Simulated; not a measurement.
# Ni2Br5Cl2Sr3, r2SCAN: a self-consistent calculation at fixed positions

Program: an electronic-structure code (development build), plane waves with its own PAW datasets. The cell is a known structure type with other elements put in, then strained and with its atoms displaced. It was generated, and needn't be a real material.

## Input

Lengths are in Å, energies in eV and positions fractional. Keys for the starting density, mixing and convergence are left out.

```yaml
crystal:
  lattice:
    - [-0.069708, 4.50038, -0.16616]
    - [4.504874, -0.069708, 0.011111]
    - [2.182434, 2.740952, -14.133117]
  atoms:
    - { symbol: Ni, position: [0.950606, 0.935928, 0.144177] }
    - { symbol: Ni, position: [0.109586, 0.03071, 0.85308] }
    - { symbol: Br, position: [0.000186, 0.989525, 0.003382] }
    - { symbol: Br, position: [0.431422, 0.90616, 0.176092] }
    - { symbol: Br, position: [0.912104, 0.420156, 0.178014] }
    - { symbol: Br, position: [0.557902, 0.125298, 0.819323] }
    - { symbol: Br, position: [0.105694, 0.570567, 0.820948] }
    - { symbol: Cl, position: [0.817051, 0.781586, 0.421032] }
    - { symbol: Cl, position: [0.220688, 0.2144, 0.594074] }
    - { symbol: Sr, position: [0.488753, 0.510758, 9.7e-05] }
    - { symbol: Sr, position: [0.360038, 0.330565, 0.307102] }
    - { symbol: Sr, position: [0.6545, 0.662889, 0.687489] }
kpoints:
  mp_grid: { grid: [4, 4, 2], shift: [0.5, 0.0, 0.0] }
magnetization:
  spin_polarized: false
scf:
  occupations: { method: fermi_dirac }
  lower_state_search: "off"
hamiltonian:
  pseudopotentials: { kind: paw }
  xc: r2scan
basis:
  ecutwfc: 500
```

## Result

- Free energy: -38499.1654 eV per cell, -3208.2638 eV per atom (its zero depends on the PAW datasets)
- Energy extrapolated to zero smearing: -38499.1192 eV per cell
- Valence electrons: 115
- k-points at the start of the run: 16
- Spin: not polarised

Electrons near each atom are the smooth valence density's integral over a sphere (radii in Å: Ni 1.38, Br 1.40, Cl 1.28, Sr 1.40). The spheres may overlap, only waves up to 11 Å⁻¹ are summed, and the values aren't ionic charges.

| Atom | Electrons |
|---|---|
| Ni 1 | 18.68 |
| Ni 2 | 18.74 |
| Br 3 | 6.96 |
| Br 4 | 6.48 |
| Br 5 | 6.49 |
| Br 6 | 6.76 |
| Br 7 | 6.52 |
| Cl 8 | 6.16 |
| Cl 9 | 6.18 |
| Sr 10 | 7.98 |
| Sr 11 | 8.01 |
| Sr 12 | 8.02 |

Long-wave Fourier components of the smooth valence density, as its integral over the cell times exp(-iG·r), in electrons:

| h k l | d, Å | Re | Im |
|---|---|---|---|
| 0 0 1 | 14.027 | 30.8 | 0.60 |
| 0 0 2 | 7.013 | -15.6 | -1.64 |
| 0 0 3 | 4.676 | -24.1 | -1.07 |
| 1 0 1 | 4.485 | 23.4 | -6.80 |
| 0 1 0 | 4.449 | 22.7 | 2.85 |
| 0 1 1 | 4.444 | 20.1 | 2.18 |
| 1 0 0 | 4.383 | 19.7 | -6.38 |
| 1 0 2 | 4.170 | 12.6 | -0.36 |
| 0 1 -1 | 4.062 | 12.5 | 1.72 |
| 0 1 2 | 4.052 | 5.40 | 2.00 |
| 1 0 -1 | 3.935 | 5.40 | -1.40 |
| 1 0 3 | 3.639 | -13.2 | 1.01 |
| 0 1 -2 | 3.518 | -11.5 | 1.42 |
| 0 0 4 | 3.507 | -23.4 | -0.33 |

This state isn't known to be the ground state.
